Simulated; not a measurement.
# S6Hg6B2, r2SCAN: a self-consistent calculation at fixed positions

Program: an electronic-structure code (development build), plane waves with its own PAW datasets. The cell is a known structure type with other elements put in, at an estimated volume. It was generated, and needn't be a real material.

## Input

Lengths are in Å, energies in eV and positions fractional. Keys for the starting density, mixing and convergence are left out.

```yaml
crystal:
  lattice:
    - [5.314294, 0.0, 0.0]
    - [0.0, 9.467917, 0.0]
    - [-0.923559, 0.0, 6.46497]
  atoms:
    - { symbol: S, position: [0.6772, 0.25, 0.4384] }
    - { symbol: S, position: [0.3228, 0.75, 0.5616] }
    - { symbol: Hg, position: [0.7298, 0.5553, 0.329] }
    - { symbol: Hg, position: [0.2702, 0.0553, 0.671] }
    - { symbol: Hg, position: [0.2702, 0.4447, 0.671] }
    - { symbol: Hg, position: [0.7298, 0.9447, 0.329] }
    - { symbol: B, position: [0.396, 0.25, 0.254] }
    - { symbol: B, position: [0.604, 0.75, 0.746] }
    - { symbol: S, position: [0.2461, 0.0858, 0.1722] }
    - { symbol: S, position: [0.7539, 0.5858, 0.8278] }
    - { symbol: S, position: [0.7539, 0.9142, 0.8278] }
    - { symbol: S, position: [0.2461, 0.4142, 0.1722] }
    - { symbol: Hg, position: [0.8232, 0.25, 0.9746] }
    - { symbol: Hg, position: [0.1768, 0.75, 0.0254] }
kpoints:
  mp_grid: { grid: [4, 2, 3], shift: [0.5, 0.0, 0.5] }
magnetization:
  spin_polarized: false
scf:
  occupations: { method: gaussian, width: 0.1772 }
  lower_state_search: "off"
hamiltonian:
  pseudopotentials: { kind: paw }
  xc: r2scan
basis:
  ecutwfc: 500
```

## Result

- Free energy: -88713.9763 eV per cell, -6336.7126 eV per atom (its zero depends on the PAW datasets)
- Energy extrapolated to zero smearing: -88713.9318 eV per cell
- Valence electrons: 162
- k-points at the start of the run: 12
- Spin: not polarised

Electrons near each atom are the smooth valence density's integral over a sphere (radii in Å: S 1.32, Hg 1.40, B 1.15). The spheres may overlap, only waves up to 11 Å⁻¹ are summed, and the values aren't ionic charges.

| Atom | Electrons |
|---|---|
| S 1 | 5.40 |
| S 2 | 5.40 |
| Hg 3 | 18.40 |
| Hg 4 | 18.40 |
| Hg 5 | 18.40 |
| Hg 6 | 18.40 |
| B 7 | 3.45 |
| B 8 | 3.45 |
| S 9 | 5.39 |
| S 10 | 5.39 |
| S 11 | 5.39 |
| S 12 | 5.39 |
| Hg 13 | 18.41 |
| Hg 14 | 18.41 |

Long-wave Fourier components of the smooth valence density, as its integral over the cell times exp(-iG·r), in electrons:

| h k l | d, Å | Re | Im |
|---|---|---|---|
| 0 0 1 | 6.465 | 1.17 | 0.00 |
| 0 1 1 | 5.339 | 9.28 | 0.00 |
| 0 1 -1 | 5.339 | -9.28 | 0.00 |
| 1 0 0 | 5.261 | -0.75 | 0.00 |
| 0 2 0 | 4.734 | 12.8 | 0.00 |
| 1 1 0 | 4.599 | 3.47 | 0.00 |
| 1 -1 0 | 4.599 | -3.47 | 0.00 |
| 1 0 -1 | 4.396 | -15.3 | 0.00 |
| 1 1 -1 | 3.987 | 22.7 | 0.00 |
| 1 -1 -1 | 3.987 | -22.7 | 0.00 |
| 1 0 1 | 3.824 | 54.6 | 0.00 |
| 0 2 1 | 3.820 | -40.7 | 0.00 |
| 0 2 -1 | 3.820 | -40.7 | 0.00 |
| 1 1 1 | 3.546 | 28.6 | 0.00 |

This state isn't known to be the ground state.
